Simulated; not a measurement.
# SH, PBE: a self-consistent calculation at fixed positions

Program: an electronic-structure code (development build), plane waves with its own PAW datasets. The cell is a known structure type with other elements put in, at an estimated volume. It was generated, and needn't be a real material.

## Input

Lengths are in Å, energies in eV and positions fractional. Keys for the starting density, mixing and convergence are left out.

```yaml
crystal:
  lattice:
    - [0.0, 2.458811, 2.458811]
    - [2.458811, 0.0, 2.458811]
    - [2.458811, 2.458811, 0.0]
  atoms:
    - { symbol: S, position: [0.0, 0.0, 0.0] }
    - { symbol: H, position: [0.5, 0.5, 0.5] }
kpoints:
  mp_grid: { grid: [6, 6, 6], shift: [0.0, 0.0, 0.0] }
magnetization:
  spin_polarized: false
scf:
  occupations: { method: fermi_dirac }
  lower_state_search: "off"
hamiltonian:
  pseudopotentials: { kind: paw }
  xc: pbe
basis:
  ecutwfc: 420
```

## Result

- Free energy: -914.9275 eV per cell, -457.4637 eV per atom (its zero depends on the PAW datasets)
- Energy extrapolated to zero smearing: -914.8979 eV per cell
- Valence electrons: 7
- k-points at the start of the run: 16
- Spin: not polarised

Electrons near each atom are the smooth valence density's integral over a sphere (radii in Å: S 1.32, H 0.66). The spheres may overlap, only waves up to 11 Å⁻¹ are summed, and the values aren't ionic charges.

| Atom | Electrons |
|---|---|
| S 1 | 4.78 |
| H 2 | 0.38 |

Long-wave Fourier components of the smooth valence density, as its integral over the cell times exp(-iG·r), in electrons:

| h k l | d, Å | Re | Im |
|---|---|---|---|
| 0 1 0 | 2.839 | 1.75 | 0.00 |
| 1 0 0 | 2.839 | 1.75 | 0.00 |
| 0 0 1 | 2.839 | 1.75 | 0.00 |
| 1 1 1 | 2.839 | 1.75 | 0.00 |
| 0 1 1 | 2.459 | 1.99 | 0.00 |
| 1 0 1 | 2.459 | 1.99 | 0.00 |
| 1 1 0 | 2.459 | 1.99 | 0.00 |
| 1 1 2 | 1.739 | 0.54 | 0.00 |
| 1 -1 0 | 1.739 | 0.54 | 0.00 |
| 0 1 -1 | 1.739 | 0.54 | 0.00 |
| 1 0 -1 | 1.739 | 0.54 | 0.00 |
| 1 2 1 | 1.739 | 0.54 | 0.00 |
| 2 1 1 | 1.739 | 0.54 | 0.00 |
| 0 1 2 | 1.483 | -0.12 | 0.00 |

This state isn't known to be the ground state.
